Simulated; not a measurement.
# Se4Ag2In2, PBE: a self-consistent calculation at fixed positions

Program: an electronic-structure code (development build), plane waves with its own PAW datasets. The cell matches entry 1509408 of the Crystallography Open Database, at 0.977 times its volume per atom.

## Input

Lengths are in Å, energies in eV and positions fractional. Keys for the starting density, mixing and convergence are left out.

```yaml
crystal:
  lattice:
    - [0.0, 6.045382, 0.0]
    - [6.045382, 0.0, 0.0]
    - [3.022691, 3.022691, -5.775464]
  atoms:
    - { symbol: Se, position: [0.375, 0.385, 0.75] }
    - { symbol: Se, position: [0.615, 0.125, 0.25] }
    - { symbol: Se, position: [0.875, 0.865, 0.75] }
    - { symbol: Se, position: [0.135, 0.625, 0.25] }
    - { symbol: Ag, position: [0.0, 0.0, 0.0] }
    - { symbol: Ag, position: [0.75, 0.25, 0.5] }
    - { symbol: In, position: [0.5, 0.5, 0.0] }
    - { symbol: In, position: [0.25, 0.75, 0.5] }
kpoints:
  mp_grid: { grid: [4, 4, 3], shift: [0.5, 0.5, 0.5] }
magnetization:
  spin_polarized: false
scf:
  occupations: { method: fermi_dirac }
  lower_state_search: "off"
hamiltonian:
  pseudopotentials: { kind: paw }
  xc: pbe
basis:
  ecutwfc: 420
```

## Result

- Free energy: -48256.1371 eV per cell, -6032.0171 eV per atom (its zero depends on the PAW datasets)
- Energy extrapolated to zero smearing: -48256.1366 eV per cell
- Valence electrons: 128
- k-points at the start of the run: 16
- Spin: not polarised

Electrons near each atom are the smooth valence density's integral over a sphere (radii in Å: Se 1.40, Ag 1.40, In 1.40). The spheres may overlap, only waves up to 11 Å⁻¹ are summed, and the values aren't ionic charges.

| Atom | Electrons |
|---|---|
| Se 1 | 15.17 |
| Se 2 | 15.17 |
| Se 3 | 15.17 |
| Se 4 | 15.17 |
| Ag 5 | 18.11 |
| Ag 6 | 18.11 |
| In 7 | 11.61 |
| In 8 | 11.61 |

Long-wave Fourier components of the smooth valence density, as its integral over the cell times exp(-iG·r), in electrons:

| h k l | d, Å | Re | Im |
|---|---|---|---|
| 0 1 0 | 5.356 | 4.72 | -4.72 |
| 0 1 1 | 5.356 | 4.72 | 4.72 |
| 1 0 0 | 5.356 | 4.72 | 4.72 |
| 1 0 1 | 5.356 | 4.72 | -4.72 |
| 1 1 0 | 3.436 | 44.3 | 47.2 |
| 1 1 2 | 3.436 | 44.3 | -47.2 |
| 1 -1 1 | 3.436 | 44.3 | 47.2 |
| 1 -1 -1 | 3.436 | 44.3 | -47.2 |
| 0 1 2 | 3.248 | 6.41 | -6.41 |
| 0 1 -1 | 3.248 | 6.41 | 6.41 |
| 1 0 2 | 3.248 | 6.41 | 6.41 |
| 1 0 -1 | 3.248 | 6.41 | -6.41 |
| 0 2 1 | 3.023 | -3.00 | 0.00 |
| 2 0 1 | 3.023 | -3.00 | 0.00 |

This state isn't known to be the ground state.
